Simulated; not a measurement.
# Re4Sn4Sb4, PBE: a self-consistent calculation at fixed positions

Program: an electronic-structure code (development build), plane waves with its own PAW datasets. The cell is a known structure type with other elements put in, at an estimated volume. It was generated, and needn't be a real material.

## Input

Lengths are in Å, energies in eV and positions fractional. Keys for the starting density, mixing and convergence are left out.

```yaml
crystal:
  lattice:
    - [3.82592821, 3.82592821, 0.0]
    - [3.82592821, -3.82592821, 0.0]
    - [0.0, 0.0, 8.48820422]
  atoms:
    - { symbol: Re, position: [0.25, 0.0, 0.24875], spin: 2.0 }
    - { symbol: Re, position: [0.75, 0.5, 0.24875], spin: 2.0 }
    - { symbol: Re, position: [0.25, 0.5, 0.75125], spin: -2.0 }
    - { symbol: Re, position: [0.75, 0.0, 0.75125], spin: -2.0 }
    - { symbol: Sn, position: [0.0, 0.75, 0.0] }
    - { symbol: Sn, position: [0.5, 0.25, 0.0] }
    - { symbol: Sn, position: [0.0, 0.25, 0.0] }
    - { symbol: Sn, position: [0.5, 0.75, 0.0] }
    - { symbol: Sb, position: [0.25, 0.0, 0.61556] }
    - { symbol: Sb, position: [0.75, 0.5, 0.61556] }
    - { symbol: Sb, position: [0.25, 0.5, 0.38444] }
    - { symbol: Sb, position: [0.75, 0.0, 0.38444] }
kpoints:
  mp_grid: { grid: [4, 4, 2], shift: [0.0, 0.0, 0.0] }
magnetization:
  spin_polarized: true
scf:
  occupations: { method: fermi_dirac }
hamiltonian:
  pseudopotentials: { kind: paw }
  xc: pbe
basis:
  ecutwfc: 420
```

## Result

- Free energy: -93498.2994 eV per cell, -7791.5249 eV per atom (its zero depends on the PAW datasets)
- Energy extrapolated to zero smearing: -93498.1361 eV per cell
- Valence electrons: 176
- k-points at the start of the run: 12
- Spin: collinear
- Total spin moment of the cell: about 0.0 μB

Electrons near each atom are the smooth valence density's integral over a sphere (radii in Å: Re 1.40, Sn 1.40, Sb 1.40). The spheres may overlap, only waves up to 11 Å⁻¹ are summed, and the values aren't ionic charges. The spin moments are the program's own, from other spheres that don't overlap.

| Atom | Electrons | Spin moment, μB |
|---|---|---|
| Re 1 | 13.51 | 0.61 |
| Re 2 | 13.51 | 0.61 |
| Re 3 | 13.51 | -0.61 |
| Re 4 | 13.51 | -0.61 |
| Sn 5 | 12.65 | 0.00 |
| Sn 6 | 12.65 | 0.00 |
| Sn 7 | 12.65 | 0.00 |
| Sn 8 | 12.65 | 0.00 |
| Sb 9 | 13.07 | 0.00 |
| Sb 10 | 13.07 | 0.00 |
| Sb 11 | 13.07 | 0.00 |
| Sb 12 | 13.07 | 0.00 |

Long-wave Fourier components of the smooth valence density, as its integral over the cell times exp(-iG·r), in electrons:

| h k l | d, Å | Re | Im |
|---|---|---|---|
| 0 0 1 | 8.488 | 10.6 | 0.00 |
| 0 0 2 | 4.244 | 2.68 | 0.00 |
| 1 1 1 | 3.488 | -11.8 | 0.00 |
| 1 1 -1 | 3.488 | 11.8 | 0.00 |
| 1 -1 1 | 3.488 | -11.8 | 0.00 |
| 1 -1 -1 | 3.488 | 11.8 | 0.00 |
| 1 1 2 | 2.842 | -34.2 | 0.00 |
| 1 1 -2 | 2.842 | 34.2 | 0.00 |
| 1 -1 2 | 2.842 | -34.2 | 0.00 |
| 1 -1 -2 | 2.842 | 34.2 | 0.00 |
| 0 0 3 | 2.829 | 49.2 | 0.00 |
| 0 2 0 | 2.705 | 31.7 | 0.00 |
| 2 0 0 | 2.705 | -31.7 | 0.00 |
| 0 2 1 | 2.578 | -51.1 | 0.00 |

This state isn't known to be the ground state.
